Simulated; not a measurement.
# Ga6Pd10, r2SCAN: a self-consistent calculation at fixed positions

Program: an electronic-structure code (development build), plane waves with its own PAW datasets. The cell matches entry 1522866 of the Crystallography Open Database, at 1.025 times its volume per atom.

## Input

Lengths are in Å, energies in eV and positions fractional. Keys for the starting density, mixing and convergence are left out.

```yaml
crystal:
  lattice:
    - [5.4645854, 0.0, 0.0]
    - [0.0, 10.59645618, 0.0]
    - [0.0, 0.0, 4.06315113]
  atoms:
    - { symbol: Ga, position: [0.315, 0.393, 0.5] }
    - { symbol: Ga, position: [0.685, 0.607, 0.5] }
    - { symbol: Ga, position: [0.815, 0.107, 0.5] }
    - { symbol: Ga, position: [0.185, 0.893, 0.5] }
    - { symbol: Pd, position: [0.0, 0.5, 0.0] }
    - { symbol: Pd, position: [0.5, 0.0, 0.0] }
    - { symbol: Ga, position: [0.0, 0.0, 0.0] }
    - { symbol: Ga, position: [0.5, 0.5, 0.0] }
    - { symbol: Pd, position: [0.34, 0.15, 0.5] }
    - { symbol: Pd, position: [0.66, 0.85, 0.5] }
    - { symbol: Pd, position: [0.84, 0.35, 0.5] }
    - { symbol: Pd, position: [0.16, 0.65, 0.5] }
    - { symbol: Pd, position: [0.09, 0.232, 0.0] }
    - { symbol: Pd, position: [0.91, 0.768, 0.0] }
    - { symbol: Pd, position: [0.59, 0.268, 0.0] }
    - { symbol: Pd, position: [0.41, 0.732, 0.0] }
kpoints:
  mp_grid: { grid: [4, 2, 5], shift: [0.5, 0.0, 0.5] }
magnetization:
  spin_polarized: false
scf:
  occupations: { method: fermi_dirac, width: 0.076 }
  lower_state_search: "off"
hamiltonian:
  pseudopotentials: { kind: paw }
  xc: r2scan
basis:
  ecutwfc: 500
```

## Result

- Free energy: -92603.8976 eV per cell, -5787.7436 eV per atom (its zero depends on the PAW datasets)
- Energy extrapolated to zero smearing: -92603.8161 eV per cell
- Valence electrons: 258
- k-points at the start of the run: 12
- Spin: not polarised

Electrons near each atom are the smooth valence density's integral over a sphere (radii in Å: Ga 1.40, Pd 1.40). The spheres may overlap, only waves up to 11 Å⁻¹ are summed, and the values aren't ionic charges.

| Atom | Electrons |
|---|---|
| Ga 1 | 12.12 |
| Ga 2 | 12.12 |
| Ga 3 | 12.12 |
| Ga 4 | 12.12 |
| Pd 5 | 17.33 |
| Pd 6 | 17.33 |
| Ga 7 | 12.37 |
| Ga 8 | 12.37 |
| Pd 9 | 17.51 |
| Pd 10 | 17.51 |
| Pd 11 | 17.51 |
| Pd 12 | 17.51 |
| Pd 13 | 17.48 |
| Pd 14 | 17.48 |
| Pd 15 | 17.48 |
| Pd 16 | 17.48 |

Long-wave Fourier components of the smooth valence density, as its integral over the cell times exp(-iG·r), in electrons:

| h k l | d, Å | Re | Im |
|---|---|---|---|
| 0 2 0 | 5.298 | -15.9 | 0.00 |
| 1 1 0 | 4.857 | -7.71 | 0.00 |
| 1 -1 0 | 4.857 | -7.71 | 0.00 |
| 0 0 1 | 4.063 | 7.39 | 0.00 |
| 1 2 0 | 3.804 | -14.1 | 0.00 |
| 1 -2 0 | 3.804 | 14.1 | 0.00 |
| 0 2 1 | 3.224 | 2.31 | 0.00 |
| 0 2 -1 | 3.224 | 2.31 | 0.00 |
| 1 1 1 | 3.116 | 2.76 | 0.00 |
| 1 1 -1 | 3.116 | 2.76 | 0.00 |
| 1 -1 1 | 3.116 | 2.76 | 0.00 |
| 1 -1 -1 | 3.116 | 2.76 | 0.00 |
| 1 3 0 | 2.966 | -0.78 | 0.00 |
| 1 -3 0 | 2.966 | -0.78 | 0.00 |

This state isn't known to be the ground state.
